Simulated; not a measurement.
# ErNd2Al3, PBE +U: a self-consistent calculation at fixed positions

Program: an electronic-structure code (development build), plane waves with its own PAW datasets. The cell is a known structure type with other elements put in, at an estimated volume. It was generated, and needn't be a real material.

## Input

Lengths are in Å, energies in eV and positions fractional. Keys for the starting density, mixing and convergence are left out.

```yaml
crystal:
  lattice:
    - [5.8790929, 0.0, 0.0]
    - [-2.93954595, 5.09144845, 0.0]
    - [0.0, 0.0, 4.57263933]
  atoms:
    - { symbol: Er, position: [0.0, 0.0, 0.0] }
    - { symbol: Nd, position: [0.3333, 0.6667, 0.0] }
    - { symbol: Nd, position: [0.6666, 0.3333, 0.0] }
    - { symbol: Al, position: [0.5, 0.0, 0.5] }
    - { symbol: Al, position: [0.5, 0.5, 0.5] }
    - { symbol: Al, position: [0.0, 0.5, 0.5] }
kpoints:
  mp_grid: { grid: [4, 4, 4], shift: [0.0, 0.0, 0.0] }
magnetization:
  spin_polarized: true
scf:
  occupations: { method: fermi_dirac, width: 0.0599 }
hamiltonian:
  pseudopotentials: { kind: paw }
  xc: pbe
  hubbard:
    projectors: all-electron-ortho-atomic
    sites:
      - { species: Er, l: f, u_eff: 2.23 }
      - { species: Nd, l: f, u_eff: 2.64 }
basis:
  ecutwfc: 420
```

## Result

- Free energy: -28359.3195 eV per cell, -4726.5532 eV per atom (its zero depends on the PAW datasets)
- Energy extrapolated to zero smearing: -28359.2759 eV per cell
- Valence electrons: 59
- k-points at the start of the run: 36 (the crystal's symmetry wasn't imposed)
- Spin: collinear
- Total spin moment of the cell: about 9.3 μB

Electrons near each atom are the smooth valence density's integral over a sphere (radii in Å: Er 1.40, Nd 1.40, Al 1.40). The spheres may overlap, only waves up to 11 Å⁻¹ are summed, and the values aren't ionic charges. The spin moments are the program's own, from other spheres that don't overlap.

| Atom | Electrons | Spin moment, μB |
|---|---|---|
| Er 1 | 19.88 | 2.54 |
| Nd 2 | 11.88 | 3.07 |
| Nd 3 | 11.88 | 3.07 |
| Al 4 | 2.20 | 0.03 |
| Al 5 | 2.20 | 0.03 |
| Al 6 | 2.20 | 0.03 |

Long-wave Fourier components of the smooth valence density, as its integral over the cell times exp(-iG·r), in electrons:

| h k l | d, Å | Re | Im |
|---|---|---|---|
| 0 1 0 | 5.091 | 6.19 | 0.00 |
| 1 0 0 | 5.091 | 6.19 | 0.00 |
| 1 -1 0 | 5.091 | 6.19 | 0.00 |
| 0 0 1 | 4.573 | 32.9 | 0.00 |
| 0 1 1 | 3.402 | 8.85 | 0.00 |
| 0 1 -1 | 3.402 | 8.87 | 0.00 |
| 1 0 1 | 3.402 | 8.87 | 0.00 |
| 1 0 -1 | 3.402 | 8.85 | 0.00 |
| 1 -1 1 | 3.402 | 8.85 | 0.00 |
| 1 -1 -1 | 3.402 | 8.86 | 0.00 |
| 1 1 0 | 2.939 | 26.4 | 0.00 |
| 1 -2 0 | 2.939 | 26.4 | 0.00 |
| 2 -1 0 | 2.939 | 26.4 | 0.01 |
| 0 2 0 | 2.546 | 8.23 | 0.00 |

A later search on this cell and these settings reached a lower state, so the state above isn't the ground state. An open f shell has many self-consistent states, and a run often ends in a higher one.
